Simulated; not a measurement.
# Te4In4Fe4, LDA with spin-orbit coupling: a self-consistent calculation at fixed positions

Program: an electronic-structure code (development build), plane waves with its own PAW datasets. The cell is a known structure type with other elements put in, then strained and with its atoms displaced. It was generated, and needn't be a real material.

## Input

Lengths are in Å, energies in eV and positions fractional. Keys for the starting density, mixing and convergence are left out.

```yaml
crystal:
  lattice:
    - [6.998878, -0.063603, -0.042844]
    - [-0.065568, 7.053285, -0.164021]
    - [3.273926, -0.19018, 7.035405]
  atoms:
    - { symbol: Te, position: [0.773545, 0.113744, 0.442066] }
    - { symbol: Te, position: [0.754413, 0.628703, 0.058217] }
    - { symbol: Te, position: [0.234665, 0.857564, 0.567883] }
    - { symbol: Te, position: [0.294041, 0.357814, 0.939474] }
    - { symbol: In, position: [0.852345, 0.255808, 0.151192] }
    - { symbol: In, position: [0.63656, 0.785844, 0.413843] }
    - { symbol: In, position: [0.168652, 0.689425, 0.914056] }
    - { symbol: In, position: [0.379593, 0.223755, 0.591995] }
    - { symbol: Fe, position: [0.752145, 0.103503, 0.89815] }
    - { symbol: Fe, position: [0.700888, 0.596385, 0.604563] }
    - { symbol: Fe, position: [0.233785, 0.909222, 0.082462] }
    - { symbol: Fe, position: [0.281494, 0.405256, 0.398842] }
kpoints:
  mp_grid: { grid: [3, 3, 3], shift: [0.5, 0.5, 0.0] }
magnetization:
  noncollinear: true
  spin_orbit: true
scf:
  occupations: { method: fermi_dirac }
hamiltonian:
  pseudopotentials: { kind: paw_fr }
  xc: lda
basis:
  ecutwfc: 420
```

## Result

- Free energy: -66812.9625 eV per cell, -5567.7469 eV per atom (its zero depends on the PAW datasets)
- Energy extrapolated to zero smearing: -66812.2278 eV per cell
- Valence electrons: 180
- k-points at the start of the run: 14
- Spin: spinor wavefunctions, with every site's spin moment under 0.01 μB

Electrons near each atom are the smooth valence density's integral over a sphere (radii in Å: Te 1.40, In 1.40, Fe 1.40). The spheres may overlap, only waves up to 11 Å⁻¹ are summed, and the values aren't ionic charges.

| Atom | Electrons |
|---|---|
| Te 1 | 14.45 |
| Te 2 | 14.14 |
| Te 3 | 14.17 |
| Te 4 | 14.22 |
| In 5 | 11.75 |
| In 6 | 11.96 |
| In 7 | 11.95 |
| In 8 | 11.80 |
| Fe 9 | 14.99 |
| Fe 10 | 15.27 |
| Fe 11 | 15.38 |
| Fe 12 | 15.14 |

Long-wave Fourier components of the smooth valence density, as its integral over the cell times exp(-iG·r), in electrons:

| h k l | d, Å | Re | Im |
|---|---|---|---|
| 0 0 1 | 7.050 | -1.57 | -0.29 |
| 0 1 0 | 7.047 | 0.49 | -0.73 |
| 1 0 0 | 6.364 | -9.01 | 0.06 |
| 1 0 1 | 6.170 | 31.0 | -10.7 |
| 0 1 -1 | 5.103 | 1.80 | 1.29 |
| 0 1 1 | 4.873 | -4.74 | -1.15 |
| 1 -1 1 | 4.732 | -3.84 | -5.89 |
| 1 1 0 | 4.729 | 8.44 | 5.58 |
| 1 -1 0 | 4.717 | 4.35 | 2.00 |
| 1 1 1 | 4.558 | 0.32 | 1.96 |
| 1 0 -1 | 3.973 | 14.1 | 2.18 |
| 1 0 2 | 3.833 | -4.34 | -9.39 |
| 0 0 2 | 3.525 | 56.6 | -0.49 |
| 0 2 0 | 3.523 | -17.0 | -5.45 |

A later search on this cell and these settings reached a lower state, so the state above isn't the ground state.
